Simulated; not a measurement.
# EuN2, r2SCAN: a self-consistent calculation at fixed positions

Program: an electronic-structure code (development build), plane waves with its own PAW datasets. The cell is a known structure type with other elements put in, at an estimated volume. It was generated, and needn't be a real material.

## Input

Lengths are in Å, energies in eV and positions fractional. Keys for the starting density, mixing and convergence are left out.

```yaml
crystal:
  lattice:
    - [0.0, 2.830976, 2.830976]
    - [2.830976, 0.0, 2.830976]
    - [2.830976, 2.830976, 0.0]
  atoms:
    - { symbol: Eu, position: [0.0, 0.0, 0.0] }
    - { symbol: "N", position: [0.25, 0.25, 0.25] }
    - { symbol: "N", position: [0.75, 0.75, 0.75] }
kpoints:
  mp_grid: { grid: [6, 6, 6], shift: [0.0, 0.0, 0.0] }
magnetization:
  spin_polarized: false
scf:
  occupations: { method: tetrahedron }
hamiltonian:
  pseudopotentials: { kind: paw }
  xc: r2scan
basis:
  ecutwfc: 500
```

## Result

- Free energy: -9541.8771 eV per cell, -3180.6257 eV per atom (its zero depends on the PAW datasets)
- Valence electrons: 27
- k-points at the start of the run: 112 (the crystal's symmetry wasn't imposed)
- Spin: not polarised

Electrons near each atom are the smooth valence density's integral over a sphere (radii in Å: Eu 1.40, N 1.02). The spheres may overlap, only waves up to 11 Å⁻¹ are summed, and the values aren't ionic charges.

| Atom | Electrons |
|---|---|
| Eu 1 | 14.76 |
| N 2 | 4.54 |
| N 3 | 4.54 |

Long-wave Fourier components of the smooth valence density, as its integral over the cell times exp(-iG·r), in electrons:

| h k l | d, Å | Re | Im |
|---|---|---|---|
| 0 0 1 | 3.269 | 10.3 | 0.00 |
| 0 1 0 | 3.269 | 10.3 | 0.00 |
| 1 0 0 | 3.269 | 10.3 | 0.00 |
| 1 1 1 | 3.269 | 10.3 | 0.00 |
| 0 1 1 | 2.831 | 2.62 | 0.00 |
| 1 0 1 | 2.831 | 2.62 | 0.00 |
| 1 1 0 | 2.831 | 2.62 | 0.00 |
| 0 1 -1 | 2.002 | 9.76 | 0.00 |
| 1 0 -1 | 2.002 | 9.76 | 0.00 |
| 1 1 2 | 2.002 | 9.76 | 0.00 |
| 1 2 1 | 2.002 | 9.76 | 0.00 |
| 1 -1 0 | 2.002 | 9.76 | 0.00 |
| 2 1 1 | 2.002 | 9.76 | 0.00 |
| 0 1 2 | 1.707 | 4.26 | 0.00 |

This state isn't known to be the ground state.
